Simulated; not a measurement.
# Pb6Yb2, PBE: a self-consistent calculation at fixed positions

Program: an electronic-structure code (development build), plane waves with its own PAW datasets. The cell matches entry 1523796 of the Crystallography Open Database, at 1.031 times its volume per atom.

## Input

Lengths are in Å, energies in eV and positions fractional. Keys for the starting density, mixing and convergence are left out.

```yaml
crystal:
  lattice:
    - [4.90865999, 4.90865999, 0.0]
    - [4.90865999, -4.90865999, 0.0]
    - [0.0, 0.0, 4.90865999]
  atoms:
    - { symbol: Pb, position: [0.25, 0.75, 0.5] }
    - { symbol: Pb, position: [0.75, 0.25, 0.5] }
    - { symbol: Pb, position: [0.25, 0.25, 0.5] }
    - { symbol: Pb, position: [0.75, 0.75, 0.5] }
    - { symbol: Pb, position: [0.0, 0.5, 0.0] }
    - { symbol: Pb, position: [0.5, 0.0, 0.0] }
    - { symbol: Yb, position: [0.0, 0.0, 0.0] }
    - { symbol: Yb, position: [0.5, 0.5, 0.0] }
kpoints:
  mp_grid: { grid: [3, 3, 4], shift: [0.0, 0.0, 0.0] }
magnetization:
  spin_polarized: true
scf:
  occupations: { method: methfessel_paxton, width: 0.0799 }
hamiltonian:
  pseudopotentials: { kind: paw }
  xc: pbe
basis:
  ecutwfc: 420
```

## Result

- Free energy: -99030.8580 eV per cell, -12378.8572 eV per atom (its zero depends on the PAW datasets)
- Energy extrapolated to zero smearing: -99030.8547 eV per cell
- Valence electrons: 132
- k-points at the start of the run: 9
- Spin: collinear, with every site's spin moment under 0.01 μB

Electrons near each atom are the smooth valence density's integral over a sphere (radii in Å: Pb 1.40, Yb 1.40). The spheres may overlap, only waves up to 11 Å⁻¹ are summed, and the values aren't ionic charges.

| Atom | Electrons |
|---|---|
| Pb 1 | 12.02 |
| Pb 2 | 12.02 |
| Pb 3 | 12.02 |
| Pb 4 | 12.02 |
| Pb 5 | 12.02 |
| Pb 6 | 12.02 |
| Yb 7 | 21.99 |
| Yb 8 | 21.99 |

Long-wave Fourier components of the smooth valence density, as its integral over the cell times exp(-iG·r), in electrons:

| h k l | d, Å | Re | Im |
|---|---|---|---|
| 0 0 1 | 4.909 | 19.0 | 0.00 |
| 1 1 0 | 4.909 | 19.0 | 0.00 |
| 1 -1 0 | 4.909 | 19.0 | 0.00 |
| 0 2 0 | 3.471 | 18.2 | 0.00 |
| 1 1 1 | 3.471 | 18.2 | 0.00 |
| 1 1 -1 | 3.471 | 18.2 | 0.00 |
| 1 -1 1 | 3.471 | 18.2 | 0.00 |
| 1 -1 -1 | 3.471 | 18.2 | 0.00 |
| 2 0 0 | 3.471 | 18.2 | 0.00 |
| 0 2 1 | 2.834 | 73.8 | 0.00 |
| 0 2 -1 | 2.834 | 73.8 | 0.00 |
| 2 0 1 | 2.834 | 73.8 | 0.00 |
| 2 0 -1 | 2.834 | 73.8 | 0.00 |
| 0 0 2 | 2.454 | 63.9 | 0.00 |

This state isn't known to be the ground state.
